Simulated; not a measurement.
# Li2CuO2, r2SCAN: a self-consistent calculation at fixed positions

Program: an electronic-structure code (development build), plane waves with its own PAW datasets. The cell is disordered. It was generated, and needn't be a real material.

## Input

Lengths are in Å, energies in eV and positions fractional. Keys for the starting density, mixing and convergence are left out.

```yaml
crystal:
  lattice:
    - [3.699193, 0.041217, -0.61563]
    - [0.468873, 3.919482, 0.130719]
    - [-0.984571, 0.435311, 3.95829]
  atoms:
    - { symbol: Li, position: [0.611767, 0.848596, 0.229271] }
    - { symbol: Li, position: [0.194338, 0.399621, 0.207473] }
    - { symbol: Cu, position: [0.533582, 0.403707, 0.821625] }
    - { symbol: O, position: [0.199569, 0.89073, 0.518458] }
    - { symbol: O, position: [0.984459, 0.948298, 0.975538] }
kpoints:
  mp_grid: { grid: [5, 5, 5], shift: [0.5, 0.5, 0.5] }
magnetization:
  spin_polarized: false
scf:
  occupations: { method: cold, width: 0.179 }
  lower_state_search: "off"
hamiltonian:
  pseudopotentials: { kind: paw }
  xc: r2scan
basis:
  ecutwfc: 500
```

## Result

- Free energy: -8175.3931 eV per cell, -1635.0786 eV per atom (its zero depends on the PAW datasets)
- Energy extrapolated to zero smearing: -8175.3946 eV per cell
- Valence electrons: 37
- k-points at the start of the run: 63
- Spin: not polarised

Electrons near each atom are the smooth valence density's integral over a sphere (radii in Å: Li 1.40, Cu 1.40, O 0.95). The spheres may overlap, only waves up to 11 Å⁻¹ are summed, and the values aren't ionic charges.

| Atom | Electrons |
|---|---|
| Li 1 | 3.10 |
| Li 2 | 3.00 |
| Cu 3 | 18.34 |
| O 4 | 5.45 |
| O 5 | 5.46 |

Long-wave Fourier components of the smooth valence density, as the integral over the cell of the density times exp(-iG·r), in electrons:

| h k l | d, Å | Re | Im |
|---|---|---|---|
| 0 1 0 | 3.861 | -4.82 | -3.73 |
| 0 0 1 | 3.714 | 7.69 | 11.6 |
| 1 0 0 | 3.390 | -9.50 | -1.44 |
| 1 0 -1 | 3.263 | -0.39 | 17.5 |
| 0 1 1 | 2.942 | 2.56 | -14.4 |
| 1 1 0 | 2.812 | 17.2 | 5.42 |
| 1 1 -1 | 2.521 | 9.15 | -8.96 |
| 0 1 -1 | 2.473 | -11.1 | 4.01 |
| 1 -1 -1 | 2.464 | -3.30 | -8.92 |
| 1 -1 0 | 2.346 | 11.6 | -10.3 |
| 1 0 1 | 2.108 | -5.34 | -5.11 |
| 1 1 1 | 2.039 | 0.78 | 17.9 |
| 1 0 -2 | 2.017 | 14.6 | 4.33 |
| 0 2 0 | 1.931 | 6.62 | 17.6 |

This state isn't known to be the ground state.
